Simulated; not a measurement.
# Mn2F4, a composed functional: a self-consistent calculation at fixed positions

Program: an electronic-structure code (development build), plane waves with its own PAW datasets. The cell is a known structure type with other elements put in, at an estimated volume. It was generated, and needn't be a real material.

## Input

Lengths are in Å, energies in eV and positions fractional. Keys for the starting density, mixing and convergence are left out.

```yaml
crystal:
  lattice:
    - [4.582458, 0.0, 0.0]
    - [0.0, 4.582458, 0.0]
    - [0.0, 0.0, 3.025235]
  atoms:
    - { symbol: Mn, position: [0.0, 0.0, 0.0] }
    - { symbol: Mn, position: [0.5, 0.5, 0.5] }
    - { symbol: F, position: [0.303, 0.303, 0.0] }
    - { symbol: F, position: [0.197, 0.803, 0.5] }
    - { symbol: F, position: [0.697, 0.697, 0.0] }
    - { symbol: F, position: [0.803, 0.197, 0.5] }
kpoints:
  mp_grid: { grid: [4, 4, 6], shift: [0.0, 0.0, 0.0] }
magnetization:
  spin_polarized: false
scf:
  occupations: { method: fermi_dirac, width: 0.1061 }
  lower_state_search: "off"
hamiltonian:
  pseudopotentials: { kind: paw }
  xc: { exchange: { pbe: 0.12, rpw86: 0.88 }, correlation: lda }
basis:
  ecutwfc: 420
```

## Result

- Free energy: -11188.0789 eV per cell, -1864.6798 eV per atom (its zero depends on the PAW datasets)
- Energy extrapolated to zero smearing: -11187.8946 eV per cell
- Valence electrons: 58
- k-points at the start of the run: 24
- Spin: not polarised

Electrons near each atom are the smooth valence density's integral over a sphere (radii in Å: Mn 1.40, F 0.96). The spheres may overlap, only waves up to 11 Å⁻¹ are summed, and the values aren't ionic charges.

| Atom | Electrons |
|---|---|
| Mn 1 | 15.06 |
| Mn 2 | 15.06 |
| F 3 | 6.79 |
| F 4 | 6.79 |
| F 5 | 6.79 |
| F 6 | 6.79 |

Long-wave Fourier components of the smooth valence density, as its integral over the cell times exp(-iG·r), in electrons:

| h k l | d, Å | Re | Im |
|---|---|---|---|
| 1 1 0 | 3.240 | 24.0 | 0.00 |
| 1 -1 0 | 3.240 | 24.0 | 0.00 |
| 0 1 1 | 2.525 | 12.2 | 0.00 |
| 0 1 -1 | 2.525 | 12.2 | 0.00 |
| 1 0 1 | 2.525 | 12.2 | 0.00 |
| 1 0 -1 | 2.525 | 12.2 | 0.00 |
| 0 2 0 | 2.291 | 2.98 | 0.00 |
| 2 0 0 | 2.291 | 2.98 | 0.00 |
| 1 1 1 | 2.211 | -15.8 | 0.00 |
| 1 1 -1 | 2.211 | -15.8 | 0.00 |
| 1 -1 1 | 2.211 | 15.8 | 0.00 |
| 1 -1 -1 | 2.211 | 15.8 | 0.00 |
| 1 2 0 | 2.049 | 9.61 | 0.00 |
| 1 -2 0 | 2.049 | -9.61 | 0.00 |

This state isn't known to be the ground state.
